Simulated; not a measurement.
# La2Si4Al2, r2SCAN with spin-orbit coupling: a self-consistent calculation at fixed positions

Program: an electronic-structure code (development build), plane waves with its own PAW datasets. The cell is strained, with displaced atoms. It was generated, and needn't be a real material.

## Input

Lengths are in Å, energies in eV and positions fractional. Keys for the starting density, mixing and convergence are left out.

```yaml
crystal:
  lattice:
    - [2.142669, 3.606371, -0.072933]
    - [-2.156071, 3.614109, -0.040378]
    - [-0.088735, -0.178316, 11.361497]
  atoms:
    - { symbol: La, position: [0.973354, 0.995606, 0.189406] }
    - { symbol: La, position: [0.989302, 0.00028, 0.813156] }
    - { symbol: Si, position: [0.33332, 0.331419, 0.001532] }
    - { symbol: Si, position: [0.672793, 0.641176, 0.015182] }
    - { symbol: Si, position: [0.306892, 0.339838, 0.358662] }
    - { symbol: Si, position: [0.630523, 0.639696, 0.638934] }
    - { symbol: Al, position: [0.369577, 0.339904, 0.570579] }
    - { symbol: Al, position: [0.670201, 0.694073, 0.410024] }
kpoints:
  mp_grid: { grid: [5, 5, 2], shift: [0.0, 0.0, 0.0] }
magnetization:
  noncollinear: true
  spin_orbit: true
scf:
  occupations: { method: fermi_dirac, width: 0.1033 }
hamiltonian:
  pseudopotentials: { kind: paw_fr }
  xc: r2scan
basis:
  ecutwfc: 500
```

## Result

- Free energy: -16140.7942 eV per cell, -2017.5993 eV per atom (its zero depends on the PAW datasets)
- Energy extrapolated to zero smearing: -16140.7309 eV per cell
- Valence electrons: 44
- k-points at the start of the run: 26
- Spin: spinor wavefunctions, with every site's spin moment under 0.01 μB

Electrons near each atom are the smooth valence density's integral over a sphere (radii in Å: La 1.40, Si 1.40, Al 1.40). The spheres may overlap, only waves up to 11 Å⁻¹ are summed, and the values aren't ionic charges.

| Atom | Electrons |
|---|---|
| La 1 | 8.25 |
| La 2 | 8.18 |
| Si 3 | 3.45 |
| Si 4 | 3.46 |
| Si 5 | 3.57 |
| Si 6 | 3.53 |
| Al 7 | 2.28 |
| Al 8 | 2.14 |

Long-wave Fourier components of the smooth valence density, as the integral over the cell of the density times exp(-iG·r), in electrons:

| h k l | d, Å | Re | Im |
|---|---|---|---|
| 0 0 1 | 11.356 | 5.62 | -0.77 |
| 0 0 2 | 5.678 | -4.79 | -0.22 |
| 0 0 3 | 3.785 | -3.57 | -0.22 |
| 0 1 0 | 3.700 | 5.79 | -0.09 |
| 1 0 0 | 3.687 | 5.97 | 1.06 |
| 1 1 0 | 3.609 | 6.78 | 1.08 |
| 1 0 -1 | 3.537 | 5.15 | 1.02 |
| 0 1 -1 | 3.521 | 5.03 | 0.06 |
| 0 1 1 | 3.515 | 2.87 | -0.19 |
| 1 0 1 | 3.477 | 3.33 | 0.27 |
| 1 1 -1 | 3.471 | 1.63 | -0.48 |
| 1 1 1 | 3.409 | 5.53 | 1.33 |
| 1 0 -2 | 3.134 | -9.14 | -1.45 |
| 0 1 -2 | 3.104 | -8.68 | -0.73 |

This state isn't known to be the ground state.
